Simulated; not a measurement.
# CInNi4, ωPBEh: a self-consistent calculation at fixed positions

Program: an electronic-structure code (development build), plane waves with its own PAW datasets. The cell is a crystal's, with a point defect. It was generated, and needn't be a real material.

## Input

Lengths are in Å, energies in eV and positions fractional. Keys for the starting density, mixing and convergence are left out.

```yaml
crystal:
  lattice:
    - [-0.065598, 3.17011, 3.068422]
    - [3.139478, -0.016785, 3.019609]
    - [3.251407, 3.233227, -0.128715]
  atoms:
    - { symbol: C, position: [0.713388, 0.777709, 0.73033] }
    - { symbol: In, position: [0.034681, 0.969466, 0.016455] }
    - { symbol: Ni, position: [0.33877, 0.394343, 0.324348] }
    - { symbol: Ni, position: [0.844969, 0.405979, 0.37002] }
    - { symbol: Ni, position: [0.378754, 0.402609, 0.792559] }
    - { symbol: Ni, position: [0.37698, 0.888635, 0.374927] }
kpoints:
  mp_grid: { grid: [3, 3, 3], shift: [0, 0, 0] }
magnetization:
  spin_polarized: false
scf:
  occupations: { method: fermi_dirac, width: 0.1263 }
hamiltonian:
  pseudopotentials: { kind: paw }
  xc: wpbeh
basis:
  ecutwfc: 420
```

## Result

The hybrid ran on the mesh above. Its free energy and density were then corrected to a 5×5×5 mesh, by adding the change that a PBE run showed between the two meshes.

- Free energy: -29193.6343 eV per cell, -4865.6057 eV per atom (its zero depends on the PAW datasets)
- Valence electrons: 89
- k-points at the start of the run: 14
- Spin: not polarised

Electrons near each atom are the smooth valence density's integral over a sphere (radii in Å: C 1.06, In 1.40, Ni 1.38). The spheres may overlap, only waves up to 11 Å⁻¹ are summed, and the values aren't ionic charges.

| Atom | Electrons |
|---|---|
| C 1 | 3.20 |
| In 2 | 11.86 |
| Ni 3 | 18.74 |
| Ni 4 | 18.65 |
| Ni 5 | 18.56 |
| Ni 6 | 18.73 |

Long-wave Fourier components of the smooth valence density, as its integral over the cell times exp(-iG·r), in electrons:

| h k l | d, Å | Re | Im |
|---|---|---|---|
| 0 0 1 | 3.790 | -15.1 | -18.7 |
| 1 0 0 | 3.692 | -12.9 | -20.3 |
| 0 1 0 | 3.616 | -15.7 | -12.0 |
| 1 1 1 | 3.589 | -10.4 | 19.2 |
| 0 1 1 | 3.224 | 8.68 | 1.27 |
| 1 0 1 | 3.209 | 7.91 | -3.36 |
| 1 1 0 | 3.104 | 5.22 | -0.60 |
| 1 0 -1 | 2.301 | 8.93 | 2.51 |
| 1 1 2 | 2.290 | 13.8 | -18.0 |
| 1 -1 0 | 2.260 | 6.46 | -1.18 |
| 0 1 -1 | 2.259 | 7.99 | 2.09 |
| 2 1 1 | 2.204 | 8.33 | -8.61 |
| 1 2 1 | 2.176 | 6.99 | -1.24 |
| 0 1 2 | 1.980 | 24.8 | -3.40 |

This state isn't known to be the ground state.
